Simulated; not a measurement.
# B4Nd2C4, a composed functional: a self-consistent calculation at fixed positions

Program: an electronic-structure code (development build), plane waves with its own PAW datasets. The cell is a known structure type with other elements put in, then strained and with its atoms displaced. It was generated, and needn't be a real material.

## Input

Lengths are in Å, energies in eV and positions fractional. Keys for the starting density, mixing and convergence are left out.

```yaml
crystal:
  lattice:
    - [5.676407, 0.110149, -0.061937]
    - [0.110149, 5.577958, -0.140572]
    - [-0.040399, -0.09169, 3.540002]
  atoms:
    - { symbol: B, position: [0.36608, 0.852611, 0.51587] }
    - { symbol: B, position: [0.127042, 0.377512, 0.494004] }
    - { symbol: B, position: [0.627966, 0.162696, 0.521365] }
    - { symbol: B, position: [0.853905, 0.630071, 0.535895] }
    - { symbol: Nd, position: [0.982118, 0.997856, 0.987882] }
    - { symbol: Nd, position: [0.497157, 0.503481, 0.997716] }
    - { symbol: C, position: [0.171186, 0.655017, 0.494832] }
    - { symbol: C, position: [0.334469, 0.180052, 0.504729] }
    - { symbol: C, position: [0.829503, 0.340315, 0.488094] }
    - { symbol: C, position: [0.656469, 0.83855, 0.503061] }
kpoints:
  mp_grid: { grid: [3, 3, 5], shift: [0.0, 0.5, 0.5] }
magnetization:
  spin_polarized: false
scf:
  occupations: { method: fermi_dirac }
  lower_state_search: standard
hamiltonian:
  pseudopotentials: { kind: paw }
  xc: { exchange: r2scan, correlation: pbe }
basis:
  ecutwfc: 500
```

## Result

- Free energy: -16320.3603 eV per cell, -1632.0360 eV per atom (its zero depends on the PAW datasets)
- Energy extrapolated to zero smearing: -16320.0729 eV per cell
- Valence electrons: 56
- k-points at the start of the run: 23
- Spin: not polarised

Electrons near each atom are the smooth valence density's integral over a sphere (radii in Å: B 1.15, Nd 1.40, C 1.06). The spheres may overlap, only waves up to 11 Å⁻¹ are summed, and the values aren't ionic charges.

| Atom | Electrons |
|---|---|
| B 1 | 3.33 |
| B 2 | 3.56 |
| B 3 | 3.43 |
| B 4 | 3.40 |
| Nd 5 | 11.58 |
| Nd 6 | 11.67 |
| C 7 | 4.15 |
| C 8 | 4.04 |
| C 9 | 4.21 |
| C 10 | 4.08 |

Long-wave Fourier components of the smooth valence density, as its integral over the cell times exp(-iG·r), in electrons:

| h k l | d, Å | Re | Im |
|---|---|---|---|
| 1 0 0 | 5.672 | -0.64 | 1.05 |
| 0 1 0 | 5.569 | -1.17 | 0.09 |
| 1 1 0 | 4.052 | 11.6 | 1.17 |
| 1 -1 0 | 3.900 | 10.8 | 1.32 |
| 0 0 1 | 3.536 | -1.91 | 1.28 |
| 0 1 -1 | 3.056 | 1.02 | -0.17 |
| 1 0 -1 | 3.029 | 0.52 | 0.53 |
| 1 0 1 | 2.973 | -0.02 | 0.79 |
| 0 1 1 | 2.919 | 0.43 | 1.04 |
| 2 0 0 | 2.836 | 6.74 | 1.41 |
| 0 2 0 | 2.785 | 6.53 | 0.22 |
| 1 1 -1 | 2.735 | 15.6 | 0.47 |
| 1 -1 1 | 2.647 | 15.2 | 1.14 |
| 1 1 1 | 2.599 | 14.0 | 0.74 |

This state isn't known to be the ground state.
